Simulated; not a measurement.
# CrKP2S7As, a composed functional: a self-consistent calculation at fixed positions

Program: an electronic-structure code (development build), plane waves with its own PAW datasets. The cell is a crystal's, with a point defect. It was generated, and needn't be a real material.

## Input

Lengths are in Å, energies in eV and positions fractional. Keys for the starting density, mixing and convergence are left out.

```yaml
crystal:
  lattice:
    - [4.319834, 5.069956, -0.003922]
    - [4.361302, -5.106793, 0.052782]
    - [0.856731, 0.033153, -6.45104]
  atoms:
    - { symbol: Cr, position: [0.518319, 0.49493, 0.969069] }
    - { symbol: K, position: [0.111078, 0.905054, 0.497682] }
    - { symbol: P, position: [0.059653, 0.333668, 0.919639] }
    - { symbol: P, position: [0.621596, 0.960223, 0.045669] }
    - { symbol: S, position: [0.810393, 0.484484, 0.772041] }
    - { symbol: S, position: [0.492824, 0.180931, 0.216474] }
    - { symbol: S, position: [0.498944, 0.848267, 0.840745] }
    - { symbol: S, position: [0.123847, 0.512118, 0.162704] }
    - { symbol: S, position: [0.307137, 0.392382, 0.72234] }
    - { symbol: S, position: [0.613307, 0.658827, 0.323285] }
    - { symbol: S, position: [0.979125, 0.002984, 0.96846] }
    - { symbol: As, position: [0.423418, 0.144763, 0.945695] }
kpoints:
  mp_grid: { grid: [3, 3, 3], shift: [0.5, 0.5, 0.5] }
magnetization:
  spin_polarized: false
scf:
  occupations: { method: fermi_dirac }
  lower_state_search: "off"
hamiltonian:
  pseudopotentials: { kind: paw }
  xc: { exchange: rpw86, correlation: pbe }
basis:
  ecutwfc: 420
```

## Result

- Free energy: -17791.4421 eV per cell, -1482.6202 eV per atom (its zero depends on the PAW datasets)
- Energy extrapolated to zero smearing: -17791.3266 eV per cell
- Valence electrons: 90
- k-points at the start of the run: 14
- Spin: not polarised

Electrons near each atom are the smooth valence density's integral over a sphere (radii in Å: Cr 1.40, K 1.40, P 1.39, S 1.32, As 1.40). The spheres may overlap, only waves up to 11 Å⁻¹ are summed, and the values aren't ionic charges.

| Atom | Electrons |
|---|---|
| Cr 1 | 13.58 |
| K 2 | 7.79 |
| P 3 | 5.26 |
| P 4 | 5.84 |
| S 5 | 5.30 |
| S 6 | 5.92 |
| S 7 | 5.94 |
| S 8 | 5.31 |
| S 9 | 5.69 |
| S 10 | 5.05 |
| S 11 | 5.31 |
| As 12 | 15.34 |

Long-wave Fourier components of the smooth valence density, as its integral over the cell times exp(-iG·r), in electrons:

| h k l | d, Å | Re | Im |
|---|---|---|---|
| 0 1 0 | 6.605 | -3.06 | -8.69 |
| 1 0 0 | 6.543 | -23.1 | -8.20 |
| 0 0 1 | 6.455 | 33.5 | 8.97 |
| 1 -1 0 | 5.088 | 11.9 | -12.1 |
| 1 0 1 | 4.852 | -19.7 | -1.89 |
| 0 1 1 | 4.838 | 1.48 | -17.2 |
| 0 1 -1 | 4.423 | -8.18 | -12.8 |
| 1 0 -1 | 4.375 | -23.9 | 2.36 |
| 1 1 0 | 4.306 | -4.03 | 2.76 |
| 1 -1 1 | 4.018 | 5.32 | 1.91 |
| 1 -1 -1 | 3.974 | 1.54 | -3.08 |
| 1 1 1 | 3.811 | -3.77 | 4.76 |
| 1 1 -1 | 3.390 | -10.7 | 5.91 |
| 0 2 0 | 3.303 | 15.6 | -1.18 |

This state isn't known to be the ground state.
